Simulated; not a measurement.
# Pb4Te8, PBE: a self-consistent calculation at fixed positions

Program: an electronic-structure code (development build), plane waves with its own PAW datasets. The cell is a known structure type with other elements put in, then strained and with its atoms displaced. It was generated, and needn't be a real material.

## Input

Lengths are in Å, energies in eV and positions fractional. Keys for the starting density, mixing and convergence are left out.

```yaml
crystal:
  lattice:
    - [7.717937, -0.054623, -0.01928]
    - [-0.033071, 4.667612, -0.025581]
    - [-0.022905, -0.050197, 9.234941]
  atoms:
    - { symbol: Pb, position: [0.229703, 0.2158, 0.111369] }
    - { symbol: Pb, position: [0.230758, 0.738047, 0.597576] }
    - { symbol: Pb, position: [0.741648, 0.252782, 0.356993] }
    - { symbol: Pb, position: [0.746213, 0.729692, 0.897013] }
    - { symbol: Te, position: [0.856404, 0.259372, 0.070491] }
    - { symbol: Te, position: [0.651689, 0.771355, 0.560186] }
    - { symbol: Te, position: [0.365928, 0.293013, 0.464409] }
    - { symbol: Te, position: [0.13286, 0.776249, 0.942949] }
    - { symbol: Te, position: [0.467079, 0.292204, 0.840029] }
    - { symbol: Te, position: [0.02374, 0.762049, 0.349739] }
    - { symbol: Te, position: [0.954114, 0.252477, 0.652594] }
    - { symbol: Te, position: [0.529121, 0.726816, 0.154698] }
kpoints:
  mp_grid: { grid: [3, 4, 2], shift: [0.5, 0.5, 0.0] }
magnetization:
  spin_polarized: false
scf:
  occupations: { method: fermi_dirac }
  lower_state_search: "off"
hamiltonian:
  pseudopotentials: { kind: paw }
  xc: pbe
basis:
  ecutwfc: 420
```

## Result

- Free energy: -103460.7780 eV per cell, -8621.7315 eV per atom (its zero depends on the PAW datasets)
- Energy extrapolated to zero smearing: -103460.6075 eV per cell
- Valence electrons: 184
- k-points at the start of the run: 12
- Spin: not polarised

Electrons near each atom are the smooth valence density's integral over a sphere (radii in Å: Pb 1.40, Te 1.40). The spheres may overlap, only waves up to 11 Å⁻¹ are summed, and the values aren't ionic charges.

| Atom | Electrons |
|---|---|
| Pb 1 | 12.10 |
| Pb 2 | 12.16 |
| Pb 3 | 12.07 |
| Pb 4 | 12.09 |
| Te 5 | 14.17 |
| Te 6 | 14.01 |
| Te 7 | 14.13 |
| Te 8 | 14.12 |
| Te 9 | 14.02 |
| Te 10 | 14.12 |
| Te 11 | 14.02 |
| Te 12 | 14.07 |

Long-wave Fourier components of the smooth valence density, as its integral over the cell times exp(-iG·r), in electrons:

| h k l | d, Å | Re | Im |
|---|---|---|---|
| 0 0 1 | 9.234 | -0.30 | -1.76 |
| 1 0 0 | 7.717 | 2.61 | 3.42 |
| 1 0 -1 | 5.937 | -0.35 | 2.87 |
| 1 0 1 | 5.907 | 4.93 | -0.27 |
| 0 1 0 | 4.667 | -4.74 | 0.61 |
| 0 0 2 | 4.617 | 25.1 | -4.68 |
| 0 1 -1 | 4.184 | 3.73 | 1.57 |
| 0 1 1 | 4.147 | -1.60 | -2.76 |
| 1 -1 0 | 4.019 | 6.76 | -2.45 |
| 1 0 -2 | 3.971 | 5.81 | -4.91 |
| 1 1 0 | 3.969 | 8.23 | 0.59 |
| 1 0 2 | 3.953 | -4.08 | -7.56 |
| 2 0 0 | 3.859 | -3.94 | -2.33 |
| 1 -1 1 | 3.694 | 3.46 | -1.22 |

This state isn't known to be the ground state.
